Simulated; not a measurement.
# Eu4Pb4As6, PBE: a self-consistent calculation at fixed positions

Program: an electronic-structure code (development build), plane waves with its own PAW datasets. The cell is a known structure type with other elements put in, then strained and with its atoms displaced. It was generated, and needn't be a real material.

## Input

Lengths are in Å, energies in eV and positions fractional. Keys for the starting density, mixing and convergence are left out.

```yaml
crystal:
  lattice:
    - [-0.030997, 4.372873, 0.118165]
    - [8.395864, -2.243626, 0.004196]
    - [-0.986542, 1.929513, -10.397839]
  atoms:
    - { symbol: Eu, position: [0.226547, 0.863491, 0.324159] }
    - { symbol: Eu, position: [0.718288, 0.141322, 0.664205] }
    - { symbol: Eu, position: [0.412012, 0.759275, 0.958363] }
    - { symbol: Eu, position: [0.592364, 0.264987, 0.04086] }
    - { symbol: Pb, position: [0.022299, 0.796406, 0.698482] }
    - { symbol: Pb, position: [0.96279, 0.220742, 0.318513] }
    - { symbol: Pb, position: [0.403636, 0.479095, 0.651905] }
    - { symbol: Pb, position: [0.593714, 0.517906, 0.345589] }
    - { symbol: As, position: [0.09115, 0.060828, 0.880092] }
    - { symbol: As, position: [0.884182, 0.947274, 0.115226] }
    - { symbol: As, position: [0.149805, 0.510049, 0.176133] }
    - { symbol: As, position: [0.85422, 0.491055, 0.825881] }
    - { symbol: As, position: [0.378527, 0.218317, 0.473164] }
    - { symbol: As, position: [0.636612, 0.792971, 0.543525] }
kpoints:
  mp_grid: { grid: [4, 2, 2], shift: [0.5, 0.5, 0.5] }
magnetization:
  spin_polarized: false
scf:
  occupations: { method: fermi_dirac, width: 0.0848 }
  lower_state_search: "off"
hamiltonian:
  pseudopotentials: { kind: paw }
  xc: pbe
basis:
  ecutwfc: 420
```

## Result

- Free energy: -111806.9073 eV per cell, -7986.2077 eV per atom (its zero depends on the PAW datasets)
- Energy extrapolated to zero smearing: -111805.4526 eV per cell
- Valence electrons: 214
- k-points at the start of the run: 8
- Spin: not polarised

Electrons near each atom are the smooth valence density's integral over a sphere (radii in Å: Eu 1.40, Pb 1.40, As 1.40). The spheres may overlap, only waves up to 11 Å⁻¹ are summed, and the values aren't ionic charges.

| Atom | Electrons |
|---|---|
| Eu 1 | 14.71 |
| Eu 2 | 14.74 |
| Eu 3 | 14.70 |
| Eu 4 | 14.69 |
| Pb 5 | 12.17 |
| Pb 6 | 12.13 |
| Pb 7 | 12.11 |
| Pb 8 | 12.10 |
| As 9 | 14.01 |
| As 10 | 14.01 |
| As 11 | 14.05 |
| As 12 | 14.02 |
| As 13 | 14.20 |
| As 14 | 14.15 |

Long-wave Fourier components of the smooth valence density, as its integral over the cell times exp(-iG·r), in electrons:

| h k l | d, Å | Re | Im |
|---|---|---|---|
| 0 0 1 | 10.438 | -2.83 | 1.63 |
| 0 1 0 | 8.338 | 4.95 | -1.63 |
| 0 1 -1 | 6.860 | 7.39 | 0.41 |
| 0 1 1 | 6.217 | -2.45 | 4.47 |
| 0 0 2 | 5.219 | -4.16 | -1.58 |
| 0 1 -2 | 4.639 | 13.9 | -2.51 |
| 0 1 2 | 4.236 | 18.4 | -4.32 |
| 1 0 0 | 4.185 | -1.16 | 3.07 |
| 1 -1 0 | 4.181 | 7.51 | -1.93 |
| 0 2 0 | 4.169 | -5.86 | 6.48 |
| 1 -1 1 | 4.140 | -7.29 | 2.15 |
| 1 0 1 | 4.064 | 3.12 | -2.68 |
| 0 2 -1 | 4.013 | 4.87 | 3.42 |
| 0 2 1 | 3.744 | 32.9 | 0.26 |

This state isn't known to be the ground state.
